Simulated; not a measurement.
# S2LiNb, a composed functional: a self-consistent calculation at fixed positions

Program: an electronic-structure code (development build), plane waves with its own PAW datasets. The cell is a known structure type with other elements put in, then strained and with its atoms displaced. It was generated, and needn't be a real material.

## Input

Lengths are in Å, energies in eV and positions fractional. Keys for the starting density, mixing and convergence are left out.

```yaml
crystal:
  lattice:
    - [3.441084, 0.070097, -0.025836]
    - [-1.659836, 3.0963, 0.069463]
    - [-0.046915, 0.11856, 6.25516]
  atoms:
    - { symbol: S, position: [0.347519, 0.66258, 0.241077] }
    - { symbol: S, position: [0.689467, 0.346626, 0.767835] }
    - { symbol: Li, position: [0.000515, 0.014806, 0.501337] }
    - { symbol: Nb, position: [0.988171, 0.005967, 0.003478] }
kpoints:
  mp_grid: { grid: [4, 4, 2], shift: [0, 0, 0] }
magnetization:
  spin_polarized: false
scf:
  occupations: { method: fermi_dirac }
hamiltonian:
  pseudopotentials: { kind: paw }
  xc:
    exchange: hjs_pbesol
    correlation: pbesol
    exx: { coeff: 0.229, omega: 0.24 }
basis:
  ecutwfc: 420
```

## Result

The hybrid ran on the mesh above. Its free energy and density were then corrected to a 6×6×3 mesh, by adding the change that a PBEsol run showed between the two meshes.

- Free energy: -6500.0790 eV per cell, -1625.0197 eV per atom (its zero depends on the PAW datasets)
- Valence electrons: 28
- k-points at the start of the run: 20
- Spin: not polarised

Electrons near each atom are the smooth valence density's integral over a sphere (radii in Å: S 1.32, Li 1.40, Nb 1.40). The spheres may overlap, only waves up to 11 Å⁻¹ are summed, and the values aren't ionic charges.

| Atom | Electrons |
|---|---|
| S 1 | 5.50 |
| S 2 | 5.52 |
| Li 3 | 2.73 |
| Nb 4 | 11.37 |

Long-wave Fourier components of the smooth valence density, as the integral over the cell of the density times exp(-iG·r), in electrons:

| h k l | d, Å | Re | Im |
|---|---|---|---|
| 0 0 1 | 6.251 | 9.19 | -0.24 |
| 0 1 0 | 3.128 | 5.83 | -0.35 |
| 0 0 2 | 3.126 | 3.23 | -0.02 |
| 1 0 0 | 3.066 | 6.16 | 0.82 |
| 1 -1 0 | 2.964 | 5.98 | 1.14 |
| 0 1 1 | 2.840 | 8.30 | -0.41 |
| 1 0 1 | 2.757 | 0.25 | 0.96 |
| 0 1 -1 | 2.756 | 0.39 | 0.06 |
| 1 0 -1 | 2.748 | 7.98 | 0.26 |
| 1 -1 -1 | 2.711 | 0.23 | 0.89 |
| 1 -1 1 | 2.646 | 7.38 | -0.01 |
| 0 1 2 | 2.254 | 7.83 | -0.69 |
| 1 0 2 | 2.193 | 6.59 | -0.01 |
| 1 -1 -2 | 2.185 | 6.55 | 0.83 |

This state isn't known to be the ground state.
